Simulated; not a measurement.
# Rh4Te8, a composed functional: a self-consistent calculation at fixed positions

Program: an electronic-structure code (development build), plane waves with its own PAW datasets. The cell matches entry 4124648 of the Crystallography Open Database, at 0.962 times its volume per atom.

## Input

Lengths are in Å, energies in eV and positions fractional. Keys for the starting density, mixing and convergence are left out.

```yaml
crystal:
  lattice:
    - [6.35853536, 0.0, 0.0]
    - [0.0, 6.35853536, 0.0]
    - [0.0, 0.0, 6.35853536]
  atoms:
    - { symbol: Rh, position: [0.0, 0.0, 0.0] }
    - { symbol: Rh, position: [0.5, 0.0, 0.5] }
    - { symbol: Rh, position: [0.5, 0.5, 0.0] }
    - { symbol: Rh, position: [0.0, 0.5, 0.5] }
    - { symbol: Te, position: [0.362, 0.362, 0.362] }
    - { symbol: Te, position: [0.138, 0.638, 0.862] }
    - { symbol: Te, position: [0.862, 0.138, 0.638] }
    - { symbol: Te, position: [0.638, 0.862, 0.138] }
    - { symbol: Te, position: [0.638, 0.638, 0.638] }
    - { symbol: Te, position: [0.862, 0.362, 0.138] }
    - { symbol: Te, position: [0.138, 0.862, 0.362] }
    - { symbol: Te, position: [0.362, 0.138, 0.862] }
kpoints:
  mp_grid: { grid: [3, 3, 3], shift: [0.5, 0.5, 0.5] }
magnetization:
  spin_polarized: false
scf:
  occupations: { method: cold, width: 0.0179 }
  lower_state_search: "off"
hamiltonian:
  pseudopotentials: { kind: paw }
  xc: { exchange: { pbe: 0.8, rpbe: 0.2 }, correlation: lyp }
basis:
  ecutwfc: 420
```

## Result

- Free energy: -81428.5209 eV per cell, -6785.7101 eV per atom (its zero depends on the PAW datasets)
- Energy extrapolated to zero smearing: -81428.5200 eV per cell
- Valence electrons: 196
- k-points at the start of the run: 4
- Spin: not polarised

Electrons near each atom are the smooth valence density's integral over a sphere (radii in Å: Rh 1.40, Te 1.40). The spheres may overlap, only waves up to 11 Å⁻¹ are summed, and the values aren't ionic charges.

| Atom | Electrons |
|---|---|
| Rh 1 | 16.56 |
| Rh 2 | 16.56 |
| Rh 3 | 16.56 |
| Rh 4 | 16.56 |
| Te 5 | 14.23 |
| Te 6 | 14.23 |
| Te 7 | 14.23 |
| Te 8 | 14.23 |
| Te 9 | 14.23 |
| Te 10 | 14.23 |
| Te 11 | 14.23 |
| Te 12 | 14.23 |

Long-wave Fourier components of the smooth valence density, as its integral over the cell times exp(-iG·r), in electrons:

| h k l | d, Å | Re | Im |
|---|---|---|---|
| 1 1 1 | 3.671 | 25.9 | 0.00 |
| 1 1 -1 | 3.671 | 25.9 | 0.00 |
| 1 -1 1 | 3.671 | 25.9 | 0.00 |
| 1 -1 -1 | 3.671 | 25.9 | 0.00 |
| 0 0 2 | 3.179 | 32.3 | 0.00 |
| 0 2 0 | 3.179 | 32.3 | 0.00 |
| 2 0 0 | 3.179 | 32.3 | 0.00 |
| 0 2 1 | 2.844 | 53.7 | 0.00 |
| 0 2 -1 | 2.844 | -53.7 | 0.00 |
| 1 0 2 | 2.844 | 53.7 | 0.00 |
| 1 0 -2 | 2.844 | -53.7 | 0.00 |
| 2 1 0 | 2.844 | 53.7 | 0.00 |
| 2 -1 0 | 2.844 | -53.7 | 0.00 |
| 1 2 1 | 2.596 | -31.8 | 0.00 |

This state isn't known to be the ground state.
